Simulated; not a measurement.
# Sn2O10Na2Sb2, a composed functional: a self-consistent calculation at fixed positions

Program: an electronic-structure code (development build), plane waves with its own PAW datasets. The cell is a known structure type with other elements put in, at an estimated volume. It was generated, and needn't be a real material.

## Input

Lengths are in Å, energies in eV and positions fractional. Keys for the starting density, mixing and convergence are left out.

```yaml
crystal:
  lattice:
    - [3.468717, 4.586066, 0.0]
    - [3.468717, -4.586066, 0.0]
    - [3.10617, 0.0, -6.77198]
  atoms:
    - { symbol: Sn, position: [0.3138, 0.6862, 0.75] }
    - { symbol: Sn, position: [0.6862, 0.3138, 0.25] }
    - { symbol: O, position: [0.6297, 0.7581, 0.5891] }
    - { symbol: O, position: [0.2419, 0.3703, 0.9109] }
    - { symbol: O, position: [0.3703, 0.2419, 0.4109] }
    - { symbol: O, position: [0.7581, 0.6297, 0.0891] }
    - { symbol: Na, position: [0.3337, 0.6663, 0.25] }
    - { symbol: Na, position: [0.6663, 0.3337, 0.75] }
    - { symbol: Sb, position: [0.0, 0.0, 0.0] }
    - { symbol: Sb, position: [0.0, 0.0, 0.5] }
    - { symbol: O, position: [0.3107, 0.9075, 0.8845] }
    - { symbol: O, position: [0.0925, 0.6893, 0.6155] }
    - { symbol: O, position: [0.6893, 0.0925, 0.1155] }
    - { symbol: O, position: [0.9075, 0.3107, 0.3845] }
    - { symbol: O, position: [0.0772, 0.9228, 0.25] }
    - { symbol: O, position: [0.9228, 0.0772, 0.75] }
kpoints:
  mp_grid: { grid: [4, 4, 3], shift: [0.5, 0.5, 0.0] }
magnetization:
  spin_polarized: false
scf:
  occupations: { method: fermi_dirac }
  lower_state_search: "off"
hamiltonian:
  pseudopotentials: { kind: paw }
  xc: { exchange: r2scan, correlation: pbe }
basis:
  ecutwfc: 500
```

## Result

- Free energy: -33736.4790 eV per cell, -2108.5299 eV per atom (its zero depends on the PAW datasets)
- Energy extrapolated to zero smearing: -33736.4790 eV per cell
- Valence electrons: 136
- k-points at the start of the run: 16
- Spin: not polarised

Electrons near each atom are the smooth valence density's integral over a sphere (radii in Å: Sn 1.40, O 0.95, Na 1.40, Sb 1.40). The spheres may overlap, only waves up to 11 Å⁻¹ are summed, and the values aren't ionic charges.

| Atom | Electrons |
|---|---|
| Sn 1 | 14.15 |
| Sn 2 | 14.15 |
| O 3 | 5.91 |
| O 4 | 5.91 |
| O 5 | 5.91 |
| O 6 | 5.91 |
| Na 7 | 8.28 |
| Na 8 | 8.28 |
| Sb 9 | 13.55 |
| Sb 10 | 13.55 |
| O 11 | 5.88 |
| O 12 | 5.88 |
| O 13 | 5.88 |
| O 14 | 5.88 |
| O 15 | 5.80 |
| O 16 | 5.80 |

Long-wave Fourier components of the smooth valence density, as its integral over the cell times exp(-iG·r), in electrons:

| h k l | d, Å | Re | Im |
|---|---|---|---|
| 0 1 0 | 5.196 | 15.1 | 0.00 |
| 1 0 0 | 5.196 | 15.1 | 0.00 |
| 0 1 1 | 5.043 | -10.7 | 0.00 |
| 1 0 1 | 5.043 | 10.7 | 0.00 |
| 1 -1 0 | 4.586 | 3.61 | 0.00 |
| 1 -1 1 | 3.797 | -9.54 | 0.00 |
| 1 -1 -1 | 3.797 | 9.54 | 0.00 |
| 0 1 -1 | 3.572 | 13.9 | 0.00 |
| 1 0 -1 | 3.572 | -13.9 | 0.00 |
| 0 1 2 | 3.426 | 41.0 | 0.00 |
| 1 0 2 | 3.426 | 41.0 | 0.00 |
| 0 0 2 | 3.386 | -11.7 | 0.00 |
| 1 1 0 | 3.153 | 46.9 | 0.00 |
| 1 1 2 | 3.019 | -20.0 | 0.00 |

This state isn't known to be the ground state.
